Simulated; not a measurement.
# Rh2B2, a composed functional: a self-consistent calculation at fixed positions

Program: an electronic-structure code (development build), plane waves with its own PAW datasets. The cell is a known structure type with other elements put in, at an estimated volume. It was generated, and needn't be a real material.

## Input

Lengths are in Å, energies in eV and positions fractional. Keys for the starting density, mixing and convergence are left out.

```yaml
crystal:
  lattice:
    - [3.00008679, 0.0, 0.0]
    - [1.50004339, -3.97013907, 0.0]
    - [0.0, 0.0, -2.96269928]
  atoms:
    - { symbol: Rh, position: [0.1445, 0.711, 0.75] }
    - { symbol: Rh, position: [0.8555, 0.289, 0.25] }
    - { symbol: B, position: [0.435, 0.13, 0.75] }
    - { symbol: B, position: [0.565, 0.87, 0.25] }
kpoints:
  mp_grid: { grid: [6, 5, 6], shift: [0.0, 0.0, 0.0] }
magnetization:
  spin_polarized: false
scf:
  occupations: { method: tetrahedron }
  lower_state_search: "off"
hamiltonian:
  pseudopotentials: { kind: paw }
  xc: { exchange: { b88: 0.45, rpw86: 0.55 }, correlation: pbe }
basis:
  ecutwfc: 420
```

## Result

- Free energy: -13184.5353 eV per cell, -3296.1338 eV per atom (its zero depends on the PAW datasets)
- Valence electrons: 40
- k-points at the start of the run: 64
- Spin: not polarised

Electrons near each atom are the smooth valence density's integral over a sphere (radii in Å: Rh 1.40, B 1.15). The spheres may overlap, only waves up to 11 Å⁻¹ are summed, and the values aren't ionic charges.

| Atom | Electrons |
|---|---|
| Rh 1 | 17.00 |
| Rh 2 | 17.00 |
| B 3 | 3.47 |
| B 4 | 3.47 |

Long-wave Fourier components of the smooth valence density, as the integral over the cell of the density times exp(-iG·r), in electrons:

| h k l | d, Å | Re | Im |
|---|---|---|---|
| 0 1 0 | 3.970 | -3.65 | 0.00 |
| 1 0 0 | 2.806 | 10.2 | 0.00 |
| 1 1 0 | 2.806 | 10.2 | 0.00 |
| 0 1 1 | 2.374 | -15.2 | 0.00 |
| 0 1 -1 | 2.374 | 15.2 | 0.00 |
| 1 0 1 | 2.038 | 11.2 | 0.00 |
| 1 0 -1 | 2.038 | -11.2 | 0.00 |
| 1 1 1 | 2.038 | -11.2 | 0.00 |
| 1 1 -1 | 2.038 | 11.2 | 0.00 |
| 0 2 0 | 1.985 | -11.8 | 0.00 |
| 1 2 0 | 1.985 | -12.4 | 0.00 |
| 1 -1 0 | 1.985 | -12.4 | 0.00 |
| 0 2 1 | 1.649 | 4.66 | 0.00 |
| 0 2 -1 | 1.649 | -4.66 | 0.00 |

This state isn't known to be the ground state.
